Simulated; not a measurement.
# LaBi2O4I, PBEsol: a self-consistent calculation at fixed positions

Program: an electronic-structure code (development build), plane waves with its own PAW datasets. The cell is strained, with displaced atoms. It was generated, and needn't be a real material.

## Input

Lengths are in Å, energies in eV and positions fractional. Keys for the starting density, mixing and convergence are left out.

```yaml
crystal:
  lattice:
    - [4.008135, -0.004606, -0.014614]
    - [-0.004606, 4.064955, 0.011239]
    - [-0.035269, 0.027124, 9.773631]
  atoms:
    - { symbol: La, position: [0.037101, 0.045705, 0.00511] }
    - { symbol: Bi, position: [0.478364, 0.476408, 0.745369] }
    - { symbol: Bi, position: [0.54496, 0.554521, 0.273365] }
    - { symbol: O, position: [0.423286, 0.986749, 0.83327] }
    - { symbol: O, position: [0.986067, 0.481868, 0.858125] }
    - { symbol: O, position: [0.532652, 0.053558, 0.16565] }
    - { symbol: O, position: [0.981726, 0.539317, 0.185316] }
    - { symbol: I, position: [0.016615, 0.914879, 0.507721] }
kpoints:
  mp_grid: { grid: [5, 5, 2], shift: [0.5, 0.5, 0.0] }
magnetization:
  spin_polarized: false
scf:
  occupations: { method: fermi_dirac }
  lower_state_search: "off"
hamiltonian:
  pseudopotentials: { kind: paw }
  xc: pbesol
basis:
  ecutwfc: 420
```

## Result

- Free energy: -40325.0402 eV per cell, -5040.6300 eV per atom (its zero depends on the PAW datasets)
- Energy extrapolated to zero smearing: -40325.0402 eV per cell
- Valence electrons: 82
- k-points at the start of the run: 26
- Spin: not polarised

Electrons near each atom are the smooth valence density's integral over a sphere (radii in Å: La 1.40, Bi 1.40, O 0.95, I 1.40). The spheres may overlap, only waves up to 11 Å⁻¹ are summed, and the values aren't ionic charges.

| Atom | Electrons |
|---|---|
| La 1 | 8.26 |
| Bi 2 | 12.71 |
| Bi 3 | 12.89 |
| O 4 | 5.67 |
| O 5 | 5.65 |
| O 6 | 5.62 |
| O 7 | 5.70 |
| I 8 | 15.10 |

Long-wave Fourier components of the smooth valence density, as the integral over the cell of the density times exp(-iG·r), in electrons:

| h k l | d, Å | Re | Im |
|---|---|---|---|
| 0 0 1 | 9.773 | 3.17 | -0.24 |
| 0 0 2 | 4.887 | -11.6 | 2.12 |
| 0 1 0 | 4.065 | -2.85 | 5.99 |
| 1 0 0 | 4.008 | -0.52 | -1.58 |
| 0 1 1 | 3.761 | 0.61 | -7.99 |
| 0 1 -1 | 3.746 | -7.36 | -9.31 |
| 1 0 -1 | 3.718 | -11.3 | -0.21 |
| 1 0 1 | 3.699 | 2.62 | -0.77 |
| 0 0 3 | 3.258 | -19.9 | 4.03 |
| 0 1 2 | 3.134 | 27.4 | -1.42 |
| 0 1 -2 | 3.117 | 28.8 | 6.51 |
| 1 0 -2 | 3.110 | 28.3 | -1.39 |
| 1 0 2 | 3.088 | 31.7 | -4.41 |
| 1 -1 0 | 2.857 | 9.47 | -8.91 |

This state isn't known to be the ground state.
